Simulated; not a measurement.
# Se6Tl4Ge2, r2SCAN: a self-consistent calculation at fixed positions

Program: an electronic-structure code (development build), plane waves with its own PAW datasets. The cell is a known structure type with other elements put in, then strained and with its atoms displaced. It was generated, and needn't be a real material.

## Input

Lengths are in Å, energies in eV and positions fractional. Keys for the starting density, mixing and convergence are left out.

```yaml
crystal:
  lattice:
    - [0.005958, 3.875757, -0.039588]
    - [11.75615, -1.919979, 0.045985]
    - [0.514154, 0.076834, -7.485152]
  atoms:
    - { symbol: Se, position: [0.125982, 0.160213, 0.991013] }
    - { symbol: Se, position: [0.94821, 0.817082, 0.994884] }
    - { symbol: Tl, position: [0.516805, 0.0174, 0.762748] }
    - { symbol: Tl, position: [0.458744, 0.9911, 0.251138] }
    - { symbol: Tl, position: [0.269831, 0.687525, 0.7826] }
    - { symbol: Tl, position: [0.685555, 0.32176, 0.215829] }
    - { symbol: Ge, position: [0.112191, 0.300795, 0.714789] }
    - { symbol: Ge, position: [0.830642, 0.682268, 0.273595] }
    - { symbol: Se, position: [0.069987, 0.195712, 0.477177] }
    - { symbol: Se, position: [0.872225, 0.829104, 0.533138] }
    - { symbol: Se, position: [0.652399, 0.411769, 0.692345] }
    - { symbol: Se, position: [0.279924, 0.572073, 0.26856] }
kpoints:
  mp_grid: { grid: [5, 2, 3], shift: [0.0, 0.5, 0.5] }
magnetization:
  spin_polarized: false
scf:
  occupations: { method: fermi_dirac }
  lower_state_search: "off"
hamiltonian:
  pseudopotentials: { kind: paw }
  xc: r2scan
basis:
  ecutwfc: 500
```

## Result

- Free energy: -87312.4802 eV per cell, -7276.0400 eV per atom (its zero depends on the PAW datasets)
- Energy extrapolated to zero smearing: -87312.4411 eV per cell
- Valence electrons: 176
- k-points at the start of the run: 15
- Spin: not polarised

Electrons near each atom are the smooth valence density's integral over a sphere (radii in Å: Se 1.40, Tl 1.40, Ge 1.40). The spheres may overlap, only waves up to 11 Å⁻¹ are summed, and the values aren't ionic charges.

| Atom | Electrons |
|---|---|
| Se 1 | 14.96 |
| Se 2 | 15.00 |
| Tl 3 | 11.16 |
| Tl 4 | 11.14 |
| Tl 5 | 11.24 |
| Tl 6 | 11.18 |
| Ge 7 | 13.17 |
| Ge 8 | 12.91 |
| Se 9 | 15.14 |
| Se 10 | 14.88 |
| Se 11 | 15.12 |
| Se 12 | 15.11 |

Long-wave Fourier components of the smooth valence density, as its integral over the cell times exp(-iG·r), in electrons:

| h k l | d, Å | Re | Im |
|---|---|---|---|
| 0 1 0 | 11.733 | 4.79 | -2.18 |
| 0 0 1 | 7.485 | -5.68 | 1.29 |
| 0 1 1 | 6.509 | 22.7 | 9.35 |
| 0 1 -1 | 6.129 | -5.65 | 0.29 |
| 0 2 0 | 5.867 | -30.7 | 0.04 |
| 0 2 1 | 4.774 | -21.9 | -13.9 |
| 0 2 -1 | 4.476 | 23.5 | -2.14 |
| 0 3 0 | 3.911 | 3.26 | 0.33 |
| 1 0 0 | 3.824 | 23.0 | -2.78 |
| 1 -1 0 | 3.822 | 19.3 | -3.97 |
| 0 0 2 | 3.743 | -25.0 | -4.75 |
| 0 1 2 | 3.636 | 25.6 | 5.20 |
| 0 3 1 | 3.565 | 22.8 | -9.67 |
| 0 1 -2 | 3.499 | 45.7 | -6.53 |

This state isn't known to be the ground state.
